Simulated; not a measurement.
# Li2La2Ti2O8, LDA: a self-consistent calculation at fixed positions

Program: an electronic-structure code (development build), plane waves with its own PAW datasets. The cell is strained, with displaced atoms. It was generated, and needn't be a real material.

## Input

Lengths are in Å, energies in eV and positions fractional. Keys for the starting density, mixing and convergence are left out.

```yaml
crystal:
  lattice:
    - [3.853189, 0.00034, -0.001298]
    - [0.00034, 3.859172, -0.00294]
    - [-0.00416, -0.00942, 12.322444]
  atoms:
    - { symbol: Li, position: [0.013516, 0.993224, 0.999747] }
    - { symbol: Li, position: [0.496663, 0.486745, 0.001341] }
    - { symbol: La, position: [0.99505, 0.520117, 0.375039] }
    - { symbol: La, position: [0.479977, 0.9983, 0.621228] }
    - { symbol: Ti, position: [0.006137, 0.504936, 0.793682], spin: 1.0 }
    - { symbol: Ti, position: [0.520568, 0.010936, 0.200498], spin: 1.0 }
    - { symbol: O, position: [0.996091, 0.002316, 0.763906] }
    - { symbol: O, position: [0.499324, 0.484924, 0.762749] }
    - { symbol: O, position: [0.511791, 0.527596, 0.244029] }
    - { symbol: O, position: [0.990145, 0.007383, 0.240132] }
    - { symbol: O, position: [0.001389, 0.495926, 0.577366] }
    - { symbol: O, position: [0.514402, 0.038965, 0.416464] }
    - { symbol: O, position: [0.980886, 0.539112, 0.9319] }
    - { symbol: O, position: [0.48994, 0.981987, 0.060863] }
kpoints:
  mp_grid: { grid: [5, 5, 2], shift: [0.0, 0.5, 0.5] }
magnetization:
  spin_polarized: true
scf:
  occupations: { method: fermi_dirac }
hamiltonian:
  pseudopotentials: { kind: paw }
  xc: lda
basis:
  ecutwfc: 420
```

## Result

- Free energy: -21920.8870 eV per cell, -1565.7776 eV per atom (its zero depends on the PAW datasets)
- Energy extrapolated to zero smearing: -21920.8870 eV per cell
- Valence electrons: 100
- k-points at the start of the run: 25
- Spin: collinear, with every site's spin moment under 0.01 μB

Electrons near each atom are the smooth valence density's integral over a sphere (radii in Å: Li 1.40, La 1.40, Ti 1.40, O 0.95). The spheres may overlap, only waves up to 11 Å⁻¹ are summed, and the values aren't ionic charges.

| Atom | Electrons |
|---|---|
| Li 1 | 3.21 |
| Li 2 | 3.09 |
| La 3 | 8.17 |
| La 4 | 8.13 |
| Ti 5 | 12.30 |
| Ti 6 | 12.17 |
| O 7 | 5.69 |
| O 8 | 5.69 |
| O 9 | 5.69 |
| O 10 | 5.70 |
| O 11 | 5.54 |
| O 12 | 5.54 |
| O 13 | 5.74 |
| O 14 | 5.73 |

Long-wave Fourier components of the smooth valence density, as the integral over the cell of the density times exp(-iG·r), in electrons:

| h k l | d, Å | Re | Im |
|---|---|---|---|
| 0 0 1 | 12.322 | -0.19 | -0.03 |
| 0 0 2 | 6.161 | -20.3 | 0.78 |
| 0 0 3 | 4.107 | -1.92 | -0.08 |
| 0 1 0 | 3.859 | 0.09 | 0.95 |
| 1 0 0 | 3.853 | 0.10 | 1.53 |
| 0 1 -1 | 3.684 | 0.78 | 19.1 |
| 0 1 1 | 3.681 | 0.76 | -14.8 |
| 1 0 -1 | 3.678 | -2.66 | -16.7 |
| 1 0 1 | 3.677 | 2.10 | 17.3 |
| 0 1 -2 | 3.273 | 0.94 | 17.1 |
| 0 1 2 | 3.268 | 0.05 | -16.0 |
| 1 0 -2 | 3.268 | 0.48 | -17.4 |
| 1 0 2 | 3.266 | -1.57 | 15.0 |
| 0 0 4 | 3.081 | 14.3 | -1.56 |

This state isn't known to be the ground state.
